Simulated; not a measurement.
# ZnWO6Sr2, r2SCAN: a self-consistent calculation at fixed positions

Program: an electronic-structure code (development build), plane waves with its own PAW datasets. The cell is strained, with displaced atoms. It was generated, and needn't be a real material.

## Input

Lengths are in Å, energies in eV and positions fractional. Keys for the starting density, mixing and convergence are left out.

```yaml
crystal:
  lattice:
    - [0.05474, 4.036395, 4.062749]
    - [4.043785, 0.047834, 4.069655]
    - [4.072593, 4.072109, 0.019026]
  atoms:
    - { symbol: Zn, position: [0.508043, 0.487754, 0.50087] }
    - { symbol: W, position: [0.00416, 0.994845, 0.002983] }
    - { symbol: O, position: [0.736698, 0.280545, 0.260361] }
    - { symbol: O, position: [0.279765, 0.722579, 0.28018] }
    - { symbol: O, position: [0.273827, 0.721993, 0.725613] }
    - { symbol: O, position: [0.734758, 0.28054, 0.72214] }
    - { symbol: O, position: [0.284621, 0.275955, 0.720513] }
    - { symbol: O, position: [0.736231, 0.728574, 0.275824] }
    - { symbol: Sr, position: [0.244969, 0.251329, 0.254141] }
    - { symbol: Sr, position: [0.739994, 0.761431, 0.745262] }
kpoints:
  mp_grid: { grid: [4, 4, 4], shift: [0.0, 0.5, 0.0] }
magnetization:
  spin_polarized: false
scf:
  occupations: { method: fermi_dirac }
  lower_state_search: "off"
hamiltonian:
  pseudopotentials: { kind: paw }
  xc: r2scan
basis:
  ecutwfc: 500
```

## Result

- Free energy: -24247.8937 eV per cell, -2424.7894 eV per atom (its zero depends on the PAW datasets)
- Energy extrapolated to zero smearing: -24247.8772 eV per cell
- Valence electrons: 82
- k-points at the start of the run: 32
- Spin: not polarised

Electrons near each atom are the smooth valence density's integral over a sphere (radii in Å: Zn 1.40, W 1.40, O 0.95, Sr 1.40). The spheres may overlap, only waves up to 11 Å⁻¹ are summed, and the values aren't ionic charges.

| Atom | Electrons |
|---|---|
| Zn 1 | 13.88 |
| W 2 | 11.88 |
| O 3 | 5.68 |
| O 4 | 5.67 |
| O 5 | 5.65 |
| O 6 | 5.67 |
| O 7 | 5.69 |
| O 8 | 5.65 |
| Sr 9 | 7.98 |
| Sr 10 | 7.98 |

Long-wave Fourier components of the smooth valence density, as its integral over the cell times exp(-iG·r), in electrons:

| h k l | d, Å | Re | Im |
|---|---|---|---|
| 1 1 1 | 4.711 | -4.52 | -0.18 |
| 0 0 1 | 4.682 | -5.30 | -0.16 |
| 0 1 0 | 4.637 | -5.01 | -0.43 |
| 1 0 0 | 4.626 | -4.54 | 0.42 |
| 1 1 0 | 4.057 | 17.3 | 0.00 |
| 0 1 1 | 4.030 | 17.3 | 0.72 |
| 1 0 1 | 4.030 | 17.4 | -1.49 |
| 1 1 2 | 2.880 | 15.7 | -0.30 |
| 1 2 1 | 2.868 | 15.7 | 0.78 |
| 2 1 1 | 2.863 | 15.6 | 1.78 |
| 0 1 -1 | 2.855 | 15.7 | 0.45 |
| 1 0 -1 | 2.850 | 15.4 | 0.95 |
| 1 -1 0 | 2.821 | 15.3 | -0.63 |
| 2 2 1 | 2.454 | -1.40 | -0.67 |

This state isn't known to be the ground state.
